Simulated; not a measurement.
# IrCd2Na3O6, PBE: a self-consistent calculation at fixed positions

Program: an electronic-structure code (development build), plane waves with its own PAW datasets. The cell matches entry 2002775 of the Crystallography Open Database, at 1.016 times its volume per atom.

## Input

Lengths are in Å, energies in eV and positions fractional. Keys for the starting density, mixing and convergence are left out.

```yaml
crystal:
  lattice:
    - [2.846478, 4.917376, 0.0]
    - [2.846478, -4.917376, 0.0]
    - [1.951358, 0.0, -5.375899]
  atoms:
    - { symbol: Ir, position: [0.0, 0.0, 0.0] }
    - { symbol: Cd, position: [0.66744, 0.33256, 0.0] }
    - { symbol: Cd, position: [0.33256, 0.66744, 0.0] }
    - { symbol: Na, position: [0.5, 0.5, 0.5] }
    - { symbol: Na, position: [0.8322, 0.1678, 0.5] }
    - { symbol: Na, position: [0.1678, 0.8322, 0.5] }
    - { symbol: O, position: [0.6362, 0.9292, 0.2153] }
    - { symbol: O, position: [0.0708, 0.3638, 0.7847] }
    - { symbol: O, position: [0.3638, 0.0708, 0.7847] }
    - { symbol: O, position: [0.9292, 0.6362, 0.2153] }
    - { symbol: O, position: [0.7788, 0.7788, 0.7946] }
    - { symbol: O, position: [0.2212, 0.2212, 0.2054] }
kpoints:
  mp_grid: { grid: [4, 4, 4], shift: [0.0, 0.0, 0.5] }
magnetization:
  spin_polarized: false
scf:
  occupations: { method: fermi_dirac }
  lower_state_search: "off"
hamiltonian:
  pseudopotentials: { kind: paw }
  xc: pbe
basis:
  ecutwfc: 420
```

## Result

- Free energy: -36307.5092 eV per cell, -3025.6258 eV per atom (its zero depends on the PAW datasets)
- Energy extrapolated to zero smearing: -36307.3900 eV per cell
- Valence electrons: 120
- k-points at the start of the run: 20
- Spin: not polarised

Electrons near each atom are the smooth valence density's integral over a sphere (radii in Å: Ir 1.40, Cd 1.40, Na 1.40, O 0.95). The spheres may overlap, only waves up to 11 Å⁻¹ are summed, and the values aren't ionic charges.

| Atom | Electrons |
|---|---|
| Ir 1 | 16.38 |
| Cd 2 | 18.79 |
| Cd 3 | 18.79 |
| Na 4 | 8.44 |
| Na 5 | 8.42 |
| Na 6 | 8.42 |
| O 7 | 5.64 |
| O 8 | 5.64 |
| O 9 | 5.64 |
| O 10 | 5.64 |
| O 11 | 5.64 |
| O 12 | 5.64 |

Long-wave Fourier components of the smooth valence density, as its integral over the cell times exp(-iG·r), in electrons:

| h k l | d, Å | Re | Im |
|---|---|---|---|
| 0 0 1 | 5.376 | 32.7 | 0.00 |
| 1 -1 0 | 4.917 | 1.23 | 0.00 |
| 1 0 0 | 4.700 | 1.23 | 0.00 |
| 0 1 0 | 4.700 | 1.23 | 0.00 |
| 1 -1 1 | 3.628 | -2.21 | 0.00 |
| 1 -1 -1 | 3.628 | -2.21 | 0.00 |
| 0 1 -1 | 3.107 | -4.66 | 0.00 |
| 1 0 -1 | 3.107 | -4.66 | 0.00 |
| 1 1 1 | 2.808 | 13.5 | 0.00 |
| 2 -1 0 | 2.795 | 13.6 | 0.00 |
| 1 -2 0 | 2.795 | 13.6 | 0.00 |
| 1 0 2 | 2.709 | -7.15 | 0.00 |
| 0 1 2 | 2.709 | -7.15 | 0.00 |
| 0 0 2 | 2.688 | 30.5 | 0.00 |

This state isn't known to be the ground state.
